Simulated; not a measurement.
# Cr2S2ReO3, r2SCAN: a self-consistent calculation at fixed positions

Program: an electronic-structure code (development build), plane waves with its own PAW datasets. The cell is a stack of two films. It was generated, and needn't be a real material.

## Input

Lengths are in Å, energies in eV and positions fractional. Keys for the starting density, mixing and convergence are left out.

```yaml
crystal:
  lattice:
    - [3.636188, -0.0566, 0.030537]
    - [-0.844499, -3.421238, 0.018534]
    - [0.085567, -0.078224, 10.224213]
  atoms:
    - { symbol: Cr, position: [0.495855, 0.974136, 0.191561] }
    - { symbol: Cr, position: [0.821293, 0.696812, 0.458318] }
    - { symbol: S, position: [0.831831, 0.657289, 0.071985] }
    - { symbol: S, position: [0.182383, 0.370521, 0.314192] }
    - { symbol: Re, position: [0.176861, 0.318825, 0.864395] }
    - { symbol: O, position: [0.686194, 0.316141, 0.862157] }
    - { symbol: O, position: [0.187238, 0.341207, 0.664647] }
    - { symbol: O, position: [0.197537, 0.822964, 0.86538] }
kpoints:
  mp_grid: { grid: [5, 5, 2], shift: [0.5, 0.0, 0.0] }
magnetization:
  spin_polarized: false
scf:
  occupations: { method: cold, width: 0.0803 }
  lower_state_search: "off"
hamiltonian:
  pseudopotentials: { kind: paw }
  xc: r2scan
total_charge: -2
basis:
  ecutwfc: 500
```

## Result

- Free energy: -21135.4415 eV per cell, -2641.9302 eV per atom (its zero depends on the PAW datasets)
- Energy extrapolated to zero smearing: -21135.4425 eV per cell
- Valence electrons: 75
- k-points at the start of the run: 26
- Spin: not polarised

Electrons near each atom are the smooth valence density's integral over a sphere (radii in Å: Cr 1.40, S 1.32, Re 1.40, O 0.95). The spheres may overlap, only waves up to 11 Å⁻¹ are summed, and the values aren't ionic charges.

| Atom | Electrons |
|---|---|
| Cr 1 | 13.49 |
| Cr 2 | 12.93 |
| S 3 | 5.57 |
| S 4 | 5.55 |
| Re 5 | 15.55 |
| O 6 | 6.02 |
| O 7 | 5.57 |
| O 8 | 6.13 |

Long-wave Fourier components of the smooth valence density, as its integral over the cell times exp(-iG·r), in electrons:

| h k l | d, Å | Re | Im |
|---|---|---|---|
| 0 0 1 | 10.222 | 8.64 | 0.93 |
| 0 0 2 | 5.111 | -4.71 | 15.2 |
| 1 0 0 | 3.543 | 2.89 | -4.23 |
| 0 1 0 | 3.434 | -3.57 | -0.88 |
| 0 0 3 | 3.407 | -23.1 | 5.67 |
| 1 0 1 | 3.369 | 5.30 | 2.38 |
| 1 0 -1 | 3.328 | -16.1 | -19.0 |
| 0 1 1 | 3.270 | 17.7 | -18.9 |
| 0 1 -1 | 3.240 | -7.58 | 2.08 |
| 1 0 2 | 2.939 | 11.8 | 22.7 |
| 1 0 -2 | 2.885 | 6.71 | 3.32 |
| 0 1 2 | 2.870 | -3.99 | 2.95 |
| 0 1 -2 | 2.831 | -10.5 | 20.0 |
| 1 -1 0 | 2.800 | 0.56 | -1.76 |

This state isn't known to be the ground state.
